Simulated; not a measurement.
# PtP2, a composed functional: a self-consistent calculation at fixed positions

Program: an electronic-structure code (development build), plane waves with its own PAW datasets. The cell is a known structure type with other elements put in, at an estimated volume. It was generated, and needn't be a real material.

## Input

Lengths are in Å, energies in eV and positions fractional. Keys for the starting density, mixing and convergence are left out.

```yaml
crystal:
  lattice:
    - [0.0, 3.061709, 3.061709]
    - [3.061709, 0.0, 3.061709]
    - [3.061709, 3.061709, 0.0]
  atoms:
    - { symbol: Pt, position: [0.0, 0.0, 0.0] }
    - { symbol: P, position: [0.25, 0.25, 0.25] }
    - { symbol: P, position: [0.75, 0.75, 0.75] }
kpoints:
  mp_grid: { grid: [5, 5, 5], shift: [0.0, 0.0, 0.0] }
magnetization:
  spin_polarized: false
scf:
  occupations: { method: fermi_dirac }
  lower_state_search: "off"
hamiltonian:
  pseudopotentials: { kind: paw }
  xc: { exchange: { rpw86: 0.74, b88: 0.26 }, correlation: pbe }
basis:
  ecutwfc: 420
```

## Result

- Free energy: -14123.7290 eV per cell, -4707.9097 eV per atom (its zero depends on the PAW datasets)
- Energy extrapolated to zero smearing: -14123.7149 eV per cell
- Valence electrons: 28
- k-points at the start of the run: 10
- Spin: not polarised

Electrons near each atom are the smooth valence density's integral over a sphere (radii in Å: Pt 1.40, P 1.39). The spheres may overlap, only waves up to 11 Å⁻¹ are summed, and the values aren't ionic charges.

| Atom | Electrons |
|---|---|
| Pt 1 | 16.92 |
| P 2 | 4.25 |
| P 3 | 4.25 |

Long-wave Fourier components of the smooth valence density, as its integral over the cell times exp(-iG·r), in electrons:

| h k l | d, Å | Re | Im |
|---|---|---|---|
| 0 0 1 | 3.535 | 12.4 | 0.00 |
| 0 1 0 | 3.535 | 12.4 | 0.00 |
| 1 0 0 | 3.535 | 12.4 | 0.00 |
| 1 1 1 | 3.535 | 12.4 | 0.00 |
| 0 1 1 | 3.062 | 7.44 | 0.00 |
| 1 0 1 | 3.062 | 7.44 | 0.00 |
| 1 1 0 | 3.062 | 7.44 | 0.00 |
| 0 1 -1 | 2.165 | 8.28 | 0.00 |
| 1 0 -1 | 2.165 | 8.28 | 0.00 |
| 1 1 2 | 2.165 | 8.28 | 0.00 |
| 1 -1 0 | 2.165 | 8.28 | 0.00 |
| 1 2 1 | 2.165 | 8.28 | 0.00 |
| 2 1 1 | 2.165 | 8.28 | 0.00 |
| 0 1 2 | 1.846 | 5.35 | 0.00 |

This state isn't known to be the ground state.
